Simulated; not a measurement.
# Ni2Ga4Sm2, PBE: a self-consistent calculation at fixed positions

Program: an electronic-structure code (development build), plane waves with its own PAW datasets. The cell is a known structure type with other elements put in, then strained and with its atoms displaced. It was generated, and needn't be a real material.

## Input

Lengths are in Å, energies in eV and positions fractional. Keys for the starting density, mixing and convergence are left out.

```yaml
crystal:
  lattice:
    - [4.142732, 0.04736, -0.077455]
    - [1.972149, -8.418228, -0.128162]
    - [0.076365, -0.04209, -4.052505]
  atoms:
    - { symbol: Ni, position: [0.461058, 0.149058, 0.544608] }
    - { symbol: Ni, position: [0.642962, 0.831723, 0.521232] }
    - { symbol: Ga, position: [0.040364, 0.006198, 0.436796] }
    - { symbol: Sm, position: [0.117803, 0.718347, 0.977656] }
    - { symbol: Sm, position: [0.86376, 0.261812, 0.998743] }
    - { symbol: Ga, position: [0.322893, 0.422265, 0.529024] }
    - { symbol: Ga, position: [0.679486, 0.567535, 0.506935] }
    - { symbol: Ga, position: [0.490119, 0.012268, 0.029084] }
kpoints:
  mp_grid: { grid: [5, 2, 5], shift: [0.5, 0.5, 0.5] }
magnetization:
  spin_polarized: false
scf:
  occupations: { method: fermi_dirac }
  lower_state_search: "off"
hamiltonian:
  pseudopotentials: { kind: paw }
  xc: pbe
basis:
  ecutwfc: 420
```

## Result

- Free energy: -43294.9947 eV per cell, -5411.8743 eV per atom (its zero depends on the PAW datasets)
- Energy extrapolated to zero smearing: -43294.1983 eV per cell
- Valence electrons: 120
- k-points at the start of the run: 25
- Spin: not polarised

Electrons near each atom are the smooth valence density's integral over a sphere (radii in Å: Ni 1.38, Ga 1.40, Sm 1.40). The spheres may overlap, only waves up to 11 Å⁻¹ are summed, and the values aren't ionic charges.

| Atom | Electrons |
|---|---|
| Ni 1 | 18.03 |
| Ni 2 | 17.84 |
| Ga 3 | 12.38 |
| Sm 4 | 13.75 |
| Sm 5 | 13.77 |
| Ga 6 | 12.42 |
| Ga 7 | 12.47 |
| Ga 8 | 12.44 |

Long-wave Fourier components of the smooth valence density, as its integral over the cell times exp(-iG·r), in electrons:

| h k l | d, Å | Re | Im |
|---|---|---|---|
| 0 1 0 | 8.439 | 17.3 | -1.26 |
| 0 2 0 | 4.219 | -0.33 | -5.93 |
| 0 0 1 | 4.050 | -28.1 | 4.35 |
| 1 0 0 | 4.043 | -18.5 | 5.98 |
| 1 1 0 | 3.999 | -14.0 | 6.11 |
| 0 1 1 | 3.682 | 0.73 | -6.15 |
| 0 1 -1 | 3.621 | -0.56 | 3.08 |
| 1 -1 0 | 3.373 | -0.31 | -3.93 |
| 1 2 0 | 3.297 | -12.1 | -3.88 |
| 0 2 1 | 2.954 | -14.8 | -9.51 |
| 1 0 1 | 2.908 | 23.7 | -11.7 |
| 1 1 1 | 2.907 | 11.3 | -8.04 |
| 0 2 -1 | 2.891 | -16.3 | 4.72 |
| 1 0 -1 | 2.817 | 22.4 | 1.20 |

This state isn't known to be the ground state.
